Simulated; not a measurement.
# Dy4Ge8Ni4, PBE: a self-consistent calculation at fixed positions

Program: an electronic-structure code (development build), plane waves with its own PAW datasets. The cell matches entry 4310637 of the Crystallography Open Database, at 1.009 times its volume per atom.

## Input

Lengths are in Å, energies in eV and positions fractional. Keys for the starting density, mixing and convergence are left out.

```yaml
crystal:
  lattice:
    - [0.0, 8.8914, 0.0]
    - [4.19108, 0.0, 0.0]
    - [2.09554, 4.4457, -7.89639]
  atoms:
    - { symbol: Dy, position: [0.70813, 0.20813, 0.58374] }
    - { symbol: Dy, position: [0.29187, 0.79187, 0.41626] }
    - { symbol: Dy, position: [0.28309, 0.0, 0.0] }
    - { symbol: Dy, position: [0.71691, 0.0, 0.0] }
    - { symbol: Ge, position: [0.91432, 0.41432, 0.17136] }
    - { symbol: Ge, position: [0.08568, 0.58568, 0.82864] }
    - { symbol: Ge, position: [0.57863, 0.57863, 0.84274] }
    - { symbol: Ge, position: [0.42137, 0.42137, 0.15726] }
    - { symbol: Ge, position: [0.34978, 0.19068, 0.61864] }
    - { symbol: Ge, position: [0.03158, 0.19068, 0.61864] }
    - { symbol: Ge, position: [0.65022, 0.80932, 0.38136] }
    - { symbol: Ge, position: [0.96842, 0.80932, 0.38136] }
    - { symbol: Ni, position: [0.5818, 0.3466, 0.3068] }
    - { symbol: Ni, position: [0.1114, 0.3466, 0.3068] }
    - { symbol: Ni, position: [0.4182, 0.6534, 0.6932] }
    - { symbol: Ni, position: [0.8886, 0.6534, 0.6932] }
kpoints:
  mp_grid: { grid: [3, 5, 3], shift: [0.0, 0.5, 0.5] }
magnetization:
  spin_polarized: false
scf:
  occupations: { method: fermi_dirac }
  lower_state_search: "off"
hamiltonian:
  pseudopotentials: { kind: paw }
  xc: pbe
basis:
  ecutwfc: 420
```

## Result

- Free energy: -100136.2811 eV per cell, -6258.5176 eV per atom (its zero depends on the PAW datasets)
- Energy extrapolated to zero smearing: -100134.6906 eV per cell
- Valence electrons: 264
- k-points at the start of the run: 16
- Spin: not polarised

Electrons near each atom are the smooth valence density's integral over a sphere (radii in Å: Dy 1.40, Ge 1.40, Ni 1.38). The spheres may overlap, only waves up to 11 Å⁻¹ are summed, and the values aren't ionic charges.

| Atom | Electrons |
|---|---|
| Dy 1 | 17.98 |
| Dy 2 | 17.98 |
| Dy 3 | 17.85 |
| Dy 4 | 17.85 |
| Ge 5 | 12.76 |
| Ge 6 | 12.76 |
| Ge 7 | 13.24 |
| Ge 8 | 13.24 |
| Ge 9 | 13.08 |
| Ge 10 | 13.08 |
| Ge 11 | 13.08 |
| Ge 12 | 13.08 |
| Ni 13 | 17.90 |
| Ni 14 | 17.90 |
| Ni 15 | 17.90 |
| Ni 16 | 17.90 |

Long-wave Fourier components of the smooth valence density, as its integral over the cell times exp(-iG·r), in electrons:

| h k l | d, Å | Re | Im |
|---|---|---|---|
| 0 0 1 | 7.896 | -30.8 | 0.00 |
| 1 0 0 | 7.748 | -11.2 | 0.00 |
| 1 0 1 | 7.748 | -11.2 | 0.00 |
| 1 0 2 | 4.530 | -3.95 | 0.00 |
| 1 0 -1 | 4.530 | -3.95 | 0.00 |
| 2 0 1 | 4.446 | -31.9 | 0.00 |
| 0 1 0 | 4.051 | -19.5 | 0.00 |
| 0 1 1 | 4.051 | -19.5 | 0.00 |
| 0 0 2 | 3.948 | -18.8 | 0.00 |
| 2 0 0 | 3.874 | 4.08 | 0.00 |
| 2 0 2 | 3.874 | 4.08 | 0.00 |
| 1 1 1 | 3.791 | -6.11 | 0.00 |
| 1 -1 0 | 3.791 | -6.11 | 0.00 |
| 1 1 0 | 3.418 | 1.38 | 0.00 |

This state isn't known to be the ground state.
